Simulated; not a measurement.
# Br3PtK2, PBEsol: a self-consistent calculation at fixed positions

Program: an electronic-structure code (development build), plane waves with its own PAW datasets. The cell is a crystal's, with a point defect. It was generated, and needn't be a real material.

## Input

Lengths are in Å, energies in eV and positions fractional. Keys for the starting density, mixing and convergence are left out.

```yaml
crystal:
  lattice:
    - [7.35669, -0.00913, 0.014478]
    - [-0.00913, 7.364694, 0.014861]
    - [0.00842, 0.008643, 4.291811]
  atoms:
    - { symbol: Br, position: [0.255055, 0.221464, 0.008062] }
    - { symbol: Br, position: [0.778094, 0.242005, 0.027188] }
    - { symbol: Br, position: [0.236351, 0.756234, 0.015076] }
    - { symbol: Pt, position: [0.997824, 0.004496, 0.002568] }
    - { symbol: K, position: [0.503083, 0.002363, 0.488855] }
    - { symbol: K, position: [0.999479, 0.503364, 0.5078] }
kpoints:
  mp_grid: { grid: [3, 3, 4], shift: [0.5, 0.0, 0.0] }
magnetization:
  spin_polarized: false
scf:
  occupations: { method: fermi_dirac, width: 0.0813 }
  lower_state_search: "off"
hamiltonian:
  pseudopotentials: { kind: paw }
  xc: pbesol
basis:
  ecutwfc: 420
```

## Result

- Free energy: -23630.2492 eV per cell, -3938.3749 eV per atom (its zero depends on the PAW datasets)
- Energy extrapolated to zero smearing: -23630.2091 eV per cell
- Valence electrons: 57
- k-points at the start of the run: 19
- Spin: not polarised

Electrons near each atom are the smooth valence density's integral over a sphere (radii in Å: Br 1.40, Pt 1.40, K 1.40). The spheres may overlap, only waves up to 11 Å⁻¹ are summed, and the values aren't ionic charges.

| Atom | Electrons |
|---|---|
| Br 1 | 6.12 |
| Br 2 | 6.18 |
| Br 3 | 6.10 |
| Pt 4 | 16.91 |
| K 5 | 7.81 |
| K 6 | 7.80 |

Long-wave Fourier components of the smooth valence density, as its integral over the cell times exp(-iG·r), in electrons:

| h k l | d, Å | Re | Im |
|---|---|---|---|
| 0 1 0 | 7.365 | 18.2 | -6.51 |
| 1 0 0 | 7.357 | 17.9 | -5.90 |
| 1 -1 0 | 5.211 | -4.28 | -0.09 |
| 1 1 0 | 5.198 | 6.39 | -0.92 |
| 0 0 1 | 4.292 | 14.6 | -1.80 |
| 0 1 1 | 3.715 | 13.2 | -5.19 |
| 1 0 1 | 3.713 | 13.7 | -3.61 |
| 0 1 -1 | 3.702 | 14.2 | -3.17 |
| 1 0 -1 | 3.701 | 13.4 | -4.29 |
| 0 2 0 | 3.682 | 13.1 | -2.56 |
| 2 0 0 | 3.678 | 13.2 | 1.19 |
| 1 1 1 | 3.319 | 25.8 | -1.98 |
| 1 -1 -1 | 3.313 | 19.3 | -0.41 |
| 1 -1 1 | 3.313 | 19.4 | 0.88 |

This state isn't known to be the ground state.
